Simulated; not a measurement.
# Mo2Au4Si6, PBE: a self-consistent calculation at fixed positions

Program: an electronic-structure code (development build), plane waves with its own PAW datasets. The cell is a known structure type with other elements put in, then strained and with its atoms displaced. It was generated, and needn't be a real material.

## Input

Lengths are in Å, energies in eV and positions fractional. Keys for the starting density, mixing and convergence are left out.

```yaml
crystal:
  lattice:
    - [3.644163, -0.039577, 0.024057]
    - [-0.103942, 9.314054, 0.005251]
    - [0.037853, 0.003146, 5.709436]
  atoms:
    - { symbol: Mo, position: [0.003556, 0.613822, 0.002067] }
    - { symbol: Mo, position: [0.006799, 0.394392, 0.494747] }
    - { symbol: Au, position: [0.519151, 0.025525, 0.025507] }
    - { symbol: Au, position: [0.49565, 0.963664, 0.512188] }
    - { symbol: Au, position: [0.997873, 0.28219, 0.001677] }
    - { symbol: Au, position: [0.999915, 0.711384, 0.497626] }
    - { symbol: Si, position: [0.492172, 0.217328, 0.677008] }
    - { symbol: Si, position: [0.509721, 0.776264, 0.180772] }
    - { symbol: Si, position: [0.499657, 0.431256, 0.15771] }
    - { symbol: Si, position: [0.502157, 0.569384, 0.67273] }
    - { symbol: Si, position: [0.016495, 0.131565, 0.348189] }
    - { symbol: Si, position: [0.976754, 0.865421, 0.847267] }
kpoints:
  mp_grid: { grid: [5, 2, 3], shift: [0.0, 0.5, 0.5] }
magnetization:
  spin_polarized: false
scf:
  occupations: { method: fermi_dirac }
  lower_state_search: "off"
hamiltonian:
  pseudopotentials: { kind: paw }
  xc: pbe
basis:
  ecutwfc: 420
```

## Result

- Free energy: -66324.4650 eV per cell, -5527.0388 eV per atom (its zero depends on the PAW datasets)
- Energy extrapolated to zero smearing: -66324.3838 eV per cell
- Valence electrons: 128
- k-points at the start of the run: 15
- Spin: not polarised

Electrons near each atom are the smooth valence density's integral over a sphere (radii in Å: Mo 1.40, Au 1.40, Si 1.40). The spheres may overlap, only waves up to 11 Å⁻¹ are summed, and the values aren't ionic charges.

| Atom | Electrons |
|---|---|
| Mo 1 | 12.78 |
| Mo 2 | 12.68 |
| Au 3 | 18.06 |
| Au 4 | 18.05 |
| Au 5 | 18.12 |
| Au 6 | 18.15 |
| Si 7 | 3.43 |
| Si 8 | 3.60 |
| Si 9 | 3.57 |
| Si 10 | 3.58 |
| Si 11 | 3.52 |
| Si 12 | 3.54 |

Long-wave Fourier components of the smooth valence density, as its integral over the cell times exp(-iG·r), in electrons:

| h k l | d, Å | Re | Im |
|---|---|---|---|
| 0 1 0 | 9.312 | 6.76 | 1.64 |
| 0 0 1 | 5.709 | 0.01 | -2.21 |
| 0 1 1 | 4.870 | -0.35 | -20.0 |
| 0 1 -1 | 4.864 | 1.88 | -18.3 |
| 0 2 0 | 4.656 | 2.95 | 0.40 |
| 1 0 0 | 3.643 | 15.2 | 0.94 |
| 0 2 1 | 3.611 | -1.21 | -13.7 |
| 0 2 -1 | 3.606 | -0.36 | -12.0 |
| 1 -1 0 | 3.418 | -40.4 | 2.27 |
| 1 1 0 | 3.368 | -40.1 | 0.98 |
| 0 3 0 | 3.104 | 38.8 | 2.23 |
| 1 0 1 | 3.090 | 0.27 | 2.56 |
| 1 0 -1 | 3.053 | 0.05 | 1.99 |
| 1 -1 1 | 2.949 | 2.13 | 10.8 |

This state isn't known to be the ground state.
